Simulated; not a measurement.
# Ni4Th2, PBE with spin-orbit coupling: a self-consistent calculation at fixed positions

Program: an electronic-structure code (development build), plane waves with its own PAW datasets. The cell is a known structure type with other elements put in, at an estimated volume. It was generated, and needn't be a real material.

## Input

Lengths are in Å, energies in eV and positions fractional. Keys for the starting density, mixing and convergence are left out.

```yaml
crystal:
  lattice:
    - [3.906292, 0.0, 0.0]
    - [1.953146, -7.466855, 0.0]
    - [0.0, 0.0, -3.83277]
  atoms:
    - { symbol: Ni, position: [0.4401, 0.1198, 0.75], spin: 2, spin_axis: [1.0, 0.0, 0.0] }
    - { symbol: Ni, position: [0.5599, 0.8802, 0.25], spin: 2, spin_axis: [1.0, 0.0, 0.0] }
    - { symbol: Ni, position: [0.7492, 0.5016, 0.75], spin: 2, spin_axis: [1.0, 0.0, 0.0] }
    - { symbol: Ni, position: [0.2508, 0.4984, 0.25], spin: 2, spin_axis: [1.0, 0.0, 0.0] }
    - { symbol: Th, position: [0.1034, 0.7932, 0.75] }
    - { symbol: Th, position: [0.8966, 0.2068, 0.25] }
kpoints:
  mp_grid: { grid: [5, 3, 5], shift: [0.5, 0.5, 0.0] }
magnetization:
  noncollinear: true
  spin_orbit: true
scf:
  occupations: { method: gaussian, width: 0.0108 }
hamiltonian:
  pseudopotentials: { kind: paw_fr }
  xc: pbe
basis:
  ecutwfc: 420
```

## Result

- Free energy: -49975.2808 eV per cell, -8329.2135 eV per atom (its zero depends on the PAW datasets)
- Energy extrapolated to zero smearing: -49975.2806 eV per cell
- Valence electrons: 96
- k-points at the start of the run: 24
- Spin: spinor wavefunctions, with every site's spin moment under 0.01 μB

Electrons near each atom are the smooth valence density's integral over a sphere (radii in Å: Ni 1.38, Th 1.40). The spheres may overlap, only waves up to 11 Å⁻¹ are summed, and the values aren't ionic charges.

| Atom | Electrons |
|---|---|
| Ni 1 | 17.77 |
| Ni 2 | 17.77 |
| Ni 3 | 17.49 |
| Ni 4 | 17.49 |
| Th 5 | 8.64 |
| Th 6 | 8.64 |

Long-wave Fourier components of the smooth valence density, as the integral over the cell of the density times exp(-iG·r), in electrons:

| h k l | d, Å | Re | Im |
|---|---|---|---|
| 0 1 0 | 7.467 | -4.02 | 0.00 |
| 1 0 0 | 3.779 | -19.0 | 0.00 |
| 1 1 0 | 3.779 | -19.0 | 0.00 |
| 0 2 0 | 3.733 | 22.3 | 0.00 |
| 0 1 1 | 3.410 | 10.1 | 0.00 |
| 0 1 -1 | 3.410 | -10.1 | 0.00 |
| 1 2 0 | 3.073 | -14.4 | 0.00 |
| 1 -1 0 | 3.073 | -14.4 | 0.00 |
| 1 0 1 | 2.691 | -12.6 | 0.00 |
| 1 0 -1 | 2.691 | 12.6 | 0.00 |
| 1 1 1 | 2.691 | 12.6 | 0.00 |
| 1 1 -1 | 2.691 | -12.6 | 0.00 |
| 0 2 1 | 2.674 | 23.0 | 0.00 |
| 0 2 -1 | 2.674 | -23.0 | 0.00 |

This state isn't known to be the ground state.
